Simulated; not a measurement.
# Ba, r2SCAN: a self-consistent calculation at fixed positions

Program: an electronic-structure code (development build), plane waves with its own PAW datasets. The system is an isolated atom, molecule or cluster in a periodic box.

## Input

Lengths are in Å, energies in eV and positions fractional. Keys for the starting density, mixing and convergence are left out.

```yaml
crystal:
  lattice:
    - [11.588196, 0.0, 0.0]
    - [0.0, 11.955103, 0.0]
    - [0.0, 0.0, 11.747722]
  atoms:
    - { symbol: Ba, position: [0.507401, 0.810812, 0.263468] }
kpoints:
  mp_grid: { grid: [1, 1, 1], shift: [0.0, 0.0, 0.0] }
magnetization:
  spin_polarized: false
scf:
  occupations: { method: fermi_dirac, width: 0.0749 }
  lower_state_search: "off"
hamiltonian:
  pseudopotentials: { kind: paw }
  xc: r2scan
basis:
  ecutwfc: 500
```

## Result

- Free energy: -5962.4445 eV per cell, -5962.4445 eV per atom (its zero depends on the PAW datasets)
- Energy extrapolated to zero smearing: -5962.4442 eV per cell
- Valence electrons: 10
- k-points at the start of the run: 1
- Spin: not polarised

Electrons near each atom are the smooth valence density's integral over a sphere (radii in Å: Ba 1.40). The spheres may overlap, only waves up to 11 Å⁻¹ are summed, and the values aren't ionic charges.

| Atom | Electrons |
|---|---|
| Ba 1 | 7.18 |

Long-wave Fourier components of the smooth valence density, as its integral over the cell times exp(-iG·r), in electrons:

| h k l | d, Å | Re | Im |
|---|---|---|---|
| 0 1 0 | 11.955 | 3.36 | 8.35 |
| 0 0 1 | 11.748 | -0.76 | -8.94 |
| 1 0 0 | 11.588 | -8.93 | 0.42 |
| 0 1 1 | 8.379 | 7.29 | -3.68 |
| 0 1 -1 | 8.379 | -7.81 | 2.39 |
| 1 1 0 | 8.321 | -3.39 | -7.41 |
| 1 -1 0 | 8.321 | -2.68 | 7.69 |
| 1 0 1 | 8.250 | 1.06 | 8.05 |
| 1 0 -1 | 8.250 | 0.31 | -8.11 |
| 1 1 1 | 6.790 | -6.50 | 3.66 |
| 1 1 -1 | 6.790 | 7.02 | -2.52 |
| 1 -1 1 | 6.790 | 7.22 | 1.85 |
| 1 -1 -1 | 6.790 | -6.81 | -3.04 |
| 0 2 0 | 5.978 | -5.02 | 4.82 |

This state isn't known to be the ground state.
